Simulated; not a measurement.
# Ni4Pb2Tl2, PBE: a self-consistent calculation at fixed positions

Program: an electronic-structure code (development build), plane waves with its own PAW datasets. The cell is a known structure type with other elements put in, then strained and with its atoms displaced. It was generated, and needn't be a real material.

## Input

Lengths are in Å, energies in eV and positions fractional. Keys for the starting density, mixing and convergence are left out.

```yaml
crystal:
  lattice:
    - [3.459786, 4.162303, -0.121035]
    - [3.672463, -4.338067, 0.118804]
    - [-1.735724, 0.189153, -5.014636]
  atoms:
    - { symbol: Ni, position: [0.915689, 0.929219, 0.42812] }
    - { symbol: Ni, position: [0.610808, 0.595709, 0.434265] }
    - { symbol: Ni, position: [0.192337, 0.710899, 0.168449] }
    - { symbol: Ni, position: [0.673, 0.174245, 0.099363] }
    - { symbol: Pb, position: [0.119692, 0.145929, 0.01458] }
    - { symbol: Pb, position: [0.663116, 0.634995, 0.032045] }
    - { symbol: Tl, position: [0.588954, 0.017593, 0.628796] }
    - { symbol: Tl, position: [0.027055, 0.510081, 0.62012] }
kpoints:
  mp_grid: { grid: [4, 4, 4], shift: [0.0, 0.5, 0.0] }
magnetization:
  spin_polarized: false
scf:
  occupations: { method: fermi_dirac }
  lower_state_search: "off"
hamiltonian:
  pseudopotentials: { kind: paw }
  xc: pbe
basis:
  ecutwfc: 420
```

## Result

- Free energy: -70055.3385 eV per cell, -8756.9173 eV per atom (its zero depends on the PAW datasets)
- Energy extrapolated to zero smearing: -70055.2553 eV per cell
- Valence electrons: 126
- k-points at the start of the run: 32
- Spin: not polarised

Electrons near each atom are the smooth valence density's integral over a sphere (radii in Å: Ni 1.38, Pb 1.40, Tl 1.40). The spheres may overlap, only waves up to 11 Å⁻¹ are summed, and the values aren't ionic charges.

| Atom | Electrons |
|---|---|
| Ni 1 | 18.00 |
| Ni 2 | 18.02 |
| Ni 3 | 17.45 |
| Ni 4 | 17.65 |
| Pb 5 | 12.05 |
| Pb 6 | 12.33 |
| Tl 7 | 11.61 |
| Tl 8 | 11.35 |

Long-wave Fourier components of the smooth valence density, as its integral over the cell times exp(-iG·r), in electrons:

| h k l | d, Å | Re | Im |
|---|---|---|---|
| 0 1 0 | 5.350 | 4.15 | 16.7 |
| 1 0 0 | 5.205 | 3.49 | 23.5 |
| 0 0 1 | 5.009 | -1.16 | -26.0 |
| 0 1 -1 | 4.351 | -9.70 | -17.5 |
| 1 -1 0 | 4.241 | 2.06 | 2.77 |
| 1 0 -1 | 4.076 | -4.81 | -11.9 |
| 1 1 0 | 3.369 | 15.0 | 8.33 |
| 1 1 -1 | 3.344 | 1.53 | 23.9 |
| 1 -1 1 | 3.332 | -22.7 | -7.57 |
| 1 0 1 | 3.273 | -1.71 | -12.4 |
| 0 1 1 | 3.215 | 14.1 | -17.3 |
| 1 -1 -1 | 3.149 | -13.9 | -0.17 |
| 0 2 -1 | 2.715 | -22.0 | -38.7 |
| 0 2 0 | 2.675 | 3.19 | -33.4 |

This state isn't known to be the ground state.
